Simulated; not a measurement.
# I2La, PBE: a self-consistent calculation at fixed positions

Program: an electronic-structure code (development build), plane waves with its own PAW datasets. The cell is a known structure type with other elements put in, then strained and with its atoms displaced. It was generated, and needn't be a real material.

## Input

Lengths are in Å, energies in eV and positions fractional. Keys for the starting density, mixing and convergence are left out.

```yaml
crystal:
  lattice:
    - [2.397812, 4.30185, 0.056393]
    - [-2.406523, 4.306879, 0.04579]
    - [0.012198, 0.06787, 5.620719]
  atoms:
    - { symbol: I, position: [0.293571, 0.305707, 0.534532] }
    - { symbol: I, position: [0.686676, 0.642825, 0.515574] }
    - { symbol: La, position: [0.052828, 0.954077, 0.945887] }
kpoints:
  mp_grid: { grid: [4, 4, 3], shift: [0.0, 0.5, 0.0] }
magnetization:
  spin_polarized: false
scf:
  occupations: { method: fermi_dirac }
  lower_state_search: "off"
hamiltonian:
  pseudopotentials: { kind: paw }
  xc: pbe
basis:
  ecutwfc: 420
```

## Result

- Free energy: -21273.4864 eV per cell, -7091.1621 eV per atom (its zero depends on the PAW datasets)
- Energy extrapolated to zero smearing: -21273.4042 eV per cell
- Valence electrons: 45
- k-points at the start of the run: 24
- Spin: not polarised

Electrons near each atom are the smooth valence density's integral over a sphere (radii in Å: I 1.40, La 1.40). The spheres may overlap, only waves up to 11 Å⁻¹ are summed, and the values aren't ionic charges.

| Atom | Electrons |
|---|---|
| I 1 | 15.27 |
| I 2 | 15.26 |
| La 3 | 8.11 |

Long-wave Fourier components of the smooth valence density, as its integral over the cell times exp(-iG·r), in electrons:

| h k l | d, Å | Re | Im |
|---|---|---|---|
| 0 0 1 | 5.620 | -20.9 | 7.17 |
| 1 1 0 | 4.303 | -10.4 | -4.08 |
| 0 1 0 | 4.199 | -6.45 | -0.27 |
| 1 0 0 | 4.191 | -2.68 | -2.54 |
| 1 1 1 | 3.457 | 18.5 | 2.39 |
| 1 0 1 | 3.385 | 13.3 | -0.72 |
| 1 1 -1 | 3.378 | 18.8 | 3.97 |
| 0 1 1 | 3.376 | 15.8 | 2.88 |
| 0 1 -1 | 3.351 | 13.8 | 2.71 |
| 1 0 -1 | 3.335 | 9.42 | -1.65 |
| 0 0 2 | 2.810 | 20.8 | -3.58 |
| 1 2 0 | 2.466 | 17.8 | 6.80 |
| 2 1 0 | 2.461 | 17.4 | 3.31 |
| 1 -1 0 | 2.402 | 18.1 | -3.13 |

This state isn't known to be the ground state.
